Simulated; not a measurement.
# WO5, a composed functional: a self-consistent calculation at fixed positions

Program: an electronic-structure code (development build), plane waves with its own PAW datasets. The system is an isolated atom, molecule or cluster in a periodic box.

## Input

Lengths are in Å, energies in eV and positions fractional. Keys for the starting density, mixing and convergence are left out.

```yaml
crystal:
  lattice:
    - [12.244312, 0.0, 0.0]
    - [0.0, 12.066746, 0.0]
    - [0.0, 0.0, 11.946532]
  atoms:
    - { symbol: W, position: [0.472053076, 0.516650284, 0.534231587], spin: 0.22 }
    - { symbol: O, position: [0.495353439, 0.575585659, 0.400127215], spin: 0.6 }
    - { symbol: O, position: [0.401222065, 0.603859027, 0.599872785], spin: 0.6 }
    - { symbol: O, position: [0.609603815, 0.564283341, 0.586748196], spin: 0.6 }
    - { symbol: O, position: [0.390396185, 0.420346693, 0.501516036], spin: 0.6 }
    - { symbol: O, position: [0.58603694, 0.396140973, 0.497590547], spin: 0.6 }
kpoints:
  mp_grid: { grid: [1, 1, 1], shift: [0.0, 0.0, 0.0] }
magnetization:
  spin_polarized: true
scf:
  occupations: { method: gaussian, width: 0.0474 }
  lower_state_search: "off"
hamiltonian:
  pseudopotentials: { kind: paw }
  xc: { exchange: r2scan, correlation: pbe }
basis:
  ecutwfc: 500
```

## Result

- Free energy: -13224.3321 eV per cell, -2204.0554 eV per atom (its zero depends on the PAW datasets)
- Valence electrons: 44
- Spin: collinear
- Total spin moment of the cell: about 4.0 μB

Electrons near each atom are the smooth valence density's integral over a sphere (radii in Å: W 1.40, O 0.95). The spheres may overlap, only waves up to 11 Å⁻¹ are summed, and the values aren't ionic charges. The spin moments are the program's own, from other spheres that don't overlap.

| Atom | Electrons | Spin moment, μB |
|---|---|---|
| W 1 | 15.66 | -0.05 |
| O 2 | 5.57 | 0.69 |
| O 3 | 6.02 | 0.12 |
| O 4 | 5.44 | 1.00 |
| O 5 | 5.97 | 0.30 |
| O 6 | 5.24 | 1.46 |

Long-wave Fourier components of the smooth valence density, as its integral over the cell times exp(-iG·r), in electrons:

| h k l | d, Å | Re | Im |
|---|---|---|---|
| 1 0 0 | 12.244 | -37.8 | -2.97 |
| 0 1 0 | 12.067 | -38.3 | 3.68 |
| 0 0 1 | 11.947 | -39.3 | 5.77 |
| 1 1 0 | 8.595 | 34.0 | -0.96 |
| 1 -1 0 | 8.595 | 32.1 | 6.04 |
| 1 0 1 | 8.551 | 34.3 | -1.51 |
| 1 0 -1 | 8.551 | 33.2 | 6.85 |
| 0 1 1 | 8.490 | 32.1 | -6.99 |
| 0 1 -1 | 8.490 | 36.3 | 3.05 |
| 1 1 1 | 6.977 | -29.1 | 3.80 |
| 1 1 -1 | 6.977 | -31.4 | -4.43 |
| 1 -1 1 | 6.977 | -30.5 | -1.15 |
| 1 -1 -1 | 6.977 | -27.2 | -7.62 |
| 2 0 0 | 6.122 | 22.7 | 4.87 |

This state isn't known to be the ground state.
